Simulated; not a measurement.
# Cu2PrSi2, PBE: a self-consistent calculation at fixed positions

Program: an electronic-structure code (development build), plane waves with its own PAW datasets. The cell is a known structure type with other elements put in, at an estimated volume. It was generated, and needn't be a real material.

## Input

Lengths are in Å, energies in eV and positions fractional. Keys for the starting density, mixing and convergence are left out.

```yaml
crystal:
  lattice:
    - [0.0, 4.24490752, 0.0]
    - [4.24490752, 0.0, 0.0]
    - [2.12245325, 2.12245325, -4.98973267]
  atoms:
    - { symbol: Cu, position: [0.75, 0.25, 0.5], spin: 1.0 }
    - { symbol: Cu, position: [0.25, 0.75, 0.5], spin: 1.0 }
    - { symbol: Pr, position: [0.0, 0.0, 0.0], spin: 2.0 }
    - { symbol: Si, position: [0.375, 0.375, 0.25] }
    - { symbol: Si, position: [0.625, 0.625, 0.75] }
kpoints:
  mp_grid: { grid: [5, 5, 4], shift: [0.0, 0.0, 0.0] }
magnetization:
  spin_polarized: true
scf:
  occupations: { method: cold, width: 0.0194 }
hamiltonian:
  pseudopotentials: { kind: paw }
  xc: pbe
basis:
  ecutwfc: 420
```

## Result

- Free energy: -21459.1721 eV per cell, -4291.8344 eV per atom (its zero depends on the PAW datasets)
- Energy extrapolated to zero smearing: -21459.1721 eV per cell
- Valence electrons: 59
- k-points at the start of the run: 51 (the crystal's symmetry wasn't imposed)
- Spin: collinear
- Total spin moment of the cell: about 2.2 μB

Electrons near each atom are the smooth valence density's integral over a sphere (radii in Å: Cu 1.40, Pr 1.40, Si 1.40). The spheres may overlap, only waves up to 11 Å⁻¹ are summed, and the values aren't ionic charges. The spin moments are the program's own, from other spheres that don't overlap.

| Atom | Electrons | Spin moment, μB |
|---|---|---|
| Cu 1 | 18.68 | -0.01 |
| Cu 2 | 18.68 | -0.01 |
| Pr 3 | 10.43 | 2.11 |
| Si 4 | 3.45 | -0.01 |
| Si 5 | 3.45 | -0.01 |

Long-wave Fourier components of the smooth valence density, as its integral over the cell times exp(-iG·r), in electrons:

| h k l | d, Å | Re | Im |
|---|---|---|---|
| 0 0 1 | 4.990 | -24.9 | 0.00 |
| 0 1 0 | 3.906 | 4.92 | 0.00 |
| 1 0 0 | 3.906 | 4.92 | 0.00 |
| 0 1 1 | 3.906 | 4.92 | 0.00 |
| 1 0 1 | 3.906 | 4.92 | 0.00 |
| 1 -1 0 | 3.002 | -21.5 | 0.00 |
| 1 1 1 | 3.002 | -21.5 | 0.00 |
| 0 1 -1 | 2.618 | 5.44 | 0.00 |
| 1 0 -1 | 2.618 | 5.44 | 0.00 |
| 0 1 2 | 2.618 | 5.43 | 0.00 |
| 1 0 2 | 2.618 | 5.43 | 0.00 |
| 1 1 0 | 2.572 | 31.2 | 0.00 |
| 1 -1 1 | 2.572 | 31.3 | 0.00 |
| 1 -1 -1 | 2.572 | 31.3 | 0.00 |

This state isn't known to be the ground state. An open f shell has many self-consistent states, and a run often ends in a higher one.
